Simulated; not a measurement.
# Te4Th4O4, a composed functional: a self-consistent calculation at fixed positions

Program: an electronic-structure code (development build), plane waves with its own PAW datasets. The cell is disordered. It was generated, and needn't be a real material.

## Input

Lengths are in Å, energies in eV and positions fractional. Keys for the starting density, mixing and convergence are left out.

```yaml
crystal:
  lattice:
    - [6.490476, -0.347454, -0.259771]
    - [-0.205111, 6.413965, 0.211196]
    - [0.794948, 0.502012, 6.439118]
  atoms:
    - { symbol: Te, position: [0.429744, 0.814006, 0.830275] }
    - { symbol: Te, position: [0.629857, 0.30724, 0.111384] }
    - { symbol: Te, position: [0.537175, 0.293584, 0.587087] }
    - { symbol: Te, position: [0.666376, 0.932508, 0.46962] }
    - { symbol: Th, position: [0.203153, 0.363695, 0.933717] }
    - { symbol: Th, position: [0.13838, 0.011542, 0.522137] }
    - { symbol: Th, position: [0.964241, 0.510204, 0.394152] }
    - { symbol: Th, position: [0.84929, 0.909637, 0.016252] }
    - { symbol: O, position: [0.663689, 0.62054, 0.676688] }
    - { symbol: O, position: [0.910962, 0.594437, 0.78766] }
    - { symbol: O, position: [0.52517, 0.613322, 0.407032] }
    - { symbol: O, position: [0.294556, 0.982587, 0.090554] }
kpoints:
  mp_grid: { grid: [3, 3, 3], shift: [0.0, 0.5, 0.0] }
magnetization:
  spin_polarized: false
scf:
  occupations: { method: fermi_dirac }
  lower_state_search: "off"
hamiltonian:
  pseudopotentials: { kind: paw }
  xc: { exchange: r2scan, correlation: pbe }
basis:
  ecutwfc: 500
```

## Result

- Free energy: -83215.1163 eV per cell, -6934.5930 eV per atom (its zero depends on the PAW datasets)
- Energy extrapolated to zero smearing: -83214.9747 eV per cell
- Valence electrons: 136
- k-points at the start of the run: 14
- Spin: not polarised

Electrons near each atom are the smooth valence density's integral over a sphere (radii in Å: Te 1.40, Th 1.40, O 0.95). The spheres may overlap, only waves up to 11 Å⁻¹ are summed, and the values aren't ionic charges.

| Atom | Electrons |
|---|---|
| Te 1 | 14.30 |
| Te 2 | 14.20 |
| Te 3 | 14.28 |
| Te 4 | 14.33 |
| Th 5 | 8.51 |
| Th 6 | 8.55 |
| Th 7 | 8.52 |
| Th 8 | 8.50 |
| O 9 | 5.61 |
| O 10 | 5.54 |
| O 11 | 5.56 |
| O 12 | 5.55 |

Long-wave Fourier components of the smooth valence density, as its integral over the cell times exp(-iG·r), in electrons:

| h k l | d, Å | Re | Im |
|---|---|---|---|
| 1 0 0 | 6.455 | -25.5 | 16.6 |
| 0 0 1 | 6.446 | -8.01 | 10.5 |
| 0 1 0 | 6.356 | 3.78 | 1.19 |
| 0 1 1 | 4.806 | -11.9 | -4.74 |
| 1 0 1 | 4.777 | 13.1 | -18.5 |
| 1 -1 0 | 4.762 | -1.41 | -9.91 |
| 1 0 -1 | 4.372 | -0.82 | -4.72 |
| 1 1 0 | 4.327 | -4.34 | -1.31 |
| 0 1 -1 | 4.289 | 10.6 | 0.12 |
| 1 -1 -1 | 3.867 | -3.93 | -2.21 |
| 1 1 1 | 3.843 | 12.9 | -9.77 |
| 1 -1 1 | 3.795 | -9.30 | 1.27 |
| 1 1 -1 | 3.385 | -2.34 | 3.36 |
| 2 0 0 | 3.228 | 8.35 | -14.7 |

This state isn't known to be the ground state.
